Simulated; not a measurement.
# Os2LuSi2, r2SCAN: a self-consistent calculation at fixed positions

Program: an electronic-structure code (development build), plane waves with its own PAW datasets. The cell matches entry 1538244 of the Crystallography Open Database, at 0.997 times its volume per atom.

## Input

Lengths are in Å, energies in eV and positions fractional. Keys for the starting density, mixing and convergence are left out.

```yaml
crystal:
  lattice:
    - [0.0, 4.115977, 0.0]
    - [4.115977, 0.0, 0.0]
    - [2.057989, 2.057989, -4.782375]
  atoms:
    - { symbol: Os, position: [0.75, 0.25, 0.5] }
    - { symbol: Os, position: [0.25, 0.75, 0.5] }
    - { symbol: Lu, position: [0.0, 0.0, 0.0] }
    - { symbol: Si, position: [0.375, 0.375, 0.25] }
    - { symbol: Si, position: [0.625, 0.625, 0.75] }
kpoints:
  mp_grid: { grid: [5, 5, 4], shift: [0.5, 0.5, 0.5] }
magnetization:
  spin_polarized: false
scf:
  occupations: { method: methfessel_paxton, width: 0.0416 }
  lower_state_search: "off"
hamiltonian:
  pseudopotentials: { kind: paw }
  xc: r2scan
basis:
  ecutwfc: 500
```

## Result

- Free energy: -38820.7945 eV per cell, -7764.1589 eV per atom (its zero depends on the PAW datasets)
- Energy extrapolated to zero smearing: -38820.7945 eV per cell
- Valence electrons: 65
- k-points at the start of the run: 30
- Spin: not polarised

Electrons near each atom are the smooth valence density's integral over a sphere (radii in Å: Os 1.40, Lu 1.40, Si 1.40). The spheres may overlap, only waves up to 11 Å⁻¹ are summed, and the values aren't ionic charges.

| Atom | Electrons |
|---|---|
| Os 1 | 15.25 |
| Os 2 | 15.25 |
| Lu 3 | 22.82 |
| Si 4 | 4.24 |
| Si 5 | 4.24 |

Long-wave Fourier components of the smooth valence density, as its integral over the cell times exp(-iG·r), in electrons:

| h k l | d, Å | Re | Im |
|---|---|---|---|
| 0 0 1 | 4.782 | -4.45 | 0.00 |
| 0 1 1 | 3.781 | 16.7 | 0.00 |
| 1 0 1 | 3.781 | 16.7 | 0.00 |
| 0 1 0 | 3.781 | 16.7 | 0.00 |
| 1 0 0 | 3.781 | 16.7 | 0.00 |
| 1 -1 0 | 2.910 | 1.14 | 0.00 |
| 1 1 1 | 2.910 | 1.14 | 0.00 |
| 0 1 2 | 2.521 | 16.1 | 0.00 |
| 0 1 -1 | 2.521 | 16.1 | 0.00 |
| 1 0 2 | 2.521 | 16.1 | 0.00 |
| 1 0 -1 | 2.521 | 16.1 | 0.00 |
| 1 -1 1 | 2.486 | 29.7 | 0.00 |
| 1 -1 -1 | 2.486 | 29.7 | 0.00 |
| 1 1 0 | 2.486 | 29.7 | 0.00 |

This state isn't known to be the ground state.
